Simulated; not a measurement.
# U2Si2Au2, PBE +U with spin-orbit coupling: a self-consistent calculation at fixed positions

Program: an electronic-structure code (development build), plane waves with its own PAW datasets. The cell matches entry 7209397 of the Crystallography Open Database, at 1.009 times its volume per atom.

## Input

Lengths are in Å, energies in eV and positions fractional. Keys for the starting density, mixing and convergence are left out.

```yaml
crystal:
  lattice:
    - [8.41512273, 0.0, 0.0]
    - [-2.10378068, 3.64385847, 0.0]
    - [0.0, 0.0, 3.98389362]
  atoms:
    - { symbol: U, position: [0.0, 0.0, 0.0], spin: 2, spin_axis: [1.0, 0.0, 0.0] }
    - { symbol: U, position: [0.5, 0.0, 0.0], spin: 2, spin_axis: [1.0, 0.0, 0.0] }
    - { symbol: Si, position: [0.16665, 0.6667, 0.5] }
    - { symbol: Si, position: [0.66665, 0.6667, 0.5] }
    - { symbol: Au, position: [0.33335, 0.3333, 0.5] }
    - { symbol: Au, position: [0.83335, 0.3333, 0.5] }
kpoints:
  mp_grid: { grid: [3, 5, 5], shift: [0.0, 0.5, 0.0] }
magnetization:
  noncollinear: true
  spin_orbit: true
scf:
  occupations: { method: fermi_dirac }
hamiltonian:
  pseudopotentials: { kind: paw_fr }
  xc: pbe
  hubbard:
    projectors: all-electron-ortho-atomic
    sites: [{ species: U, l: f, u_eff: 4.47 }]
basis:
  ecutwfc: 420
```

## Result

- Free energy: -55995.4620 eV per cell, -9332.5770 eV per atom (its zero depends on the PAW datasets)
- Energy extrapolated to zero smearing: -55995.4060 eV per cell
- Valence electrons: 74
- k-points at the start of the run: 75 (the crystal's symmetry wasn't imposed)
- Spin: spinor wavefunctions
- Total spin moment of the cell: about (-0.1, 0.1, 0.0) μB

Electrons near each atom are the smooth valence density's integral over a sphere (radii in Å: U 1.40, Si 1.40, Au 1.40). The spheres may overlap, only waves up to 11 Å⁻¹ are summed, and the values aren't ionic charges. The spin moments are the program's own, under a smooth weight round each atom that overlaps its neighbours', so an atom can show some of a neighbour's spin and they needn't add up to the total.

| Atom | Electrons | Spin moment (x, y, z), μB |
|---|---|---|
| U 1 | 10.70 | -0.02, 0.02, 0.00 |
| U 2 | 10.70 | -0.02, 0.02, 0.00 |
| Si 3 | 3.73 | 0.00, 0.00, 0.00 |
| Si 4 | 3.73 | 0.00, 0.00, 0.00 |
| Au 5 | 18.23 | 0.00, 0.00, 0.00 |
| Au 6 | 18.23 | 0.00, 0.00, 0.00 |

Eigenvalues of the Hubbard occupation matrices (spin and orbital together):

- U 1 5f: 0.01 0.02 0.02 0.02 0.02 0.02 0.03 0.03 0.03 0.03 0.04 0.06 0.99 0.99
- U 2 5f: 0.01 0.02 0.02 0.02 0.02 0.02 0.03 0.03 0.03 0.03 0.04 0.06 0.99 0.99

Long-wave Fourier components of the smooth valence density, as the integral over the cell of the density times exp(-iG·r), in electrons:

| h k l | d, Å | Re | Im |
|---|---|---|---|
| 0 0 1 | 3.984 | -16.6 | 0.00 |
| 0 1 0 | 3.644 | -1.13 | -20.4 |
| 2 0 0 | 3.644 | -1.13 | 20.4 |
| 2 -1 0 | 3.644 | -1.14 | -20.4 |
| 0 1 1 | 2.689 | 19.9 | 16.9 |
| 0 1 -1 | 2.689 | 19.9 | 16.9 |
| 2 0 1 | 2.689 | 19.9 | -16.9 |
| 2 0 -1 | 2.689 | 19.9 | -16.9 |
| 2 -1 1 | 2.689 | 19.9 | 16.8 |
| 2 -1 -1 | 2.689 | 19.9 | 16.8 |
| 2 1 0 | 2.104 | 20.1 | 0.00 |
| 2 -2 0 | 2.104 | 20.1 | -0.01 |
| 4 -1 0 | 2.104 | 20.1 | -0.01 |
| 0 0 2 | 1.992 | 17.8 | 0.00 |

This state isn't known to be the ground state. An open f shell has many self-consistent states, and a run often ends in a higher one.
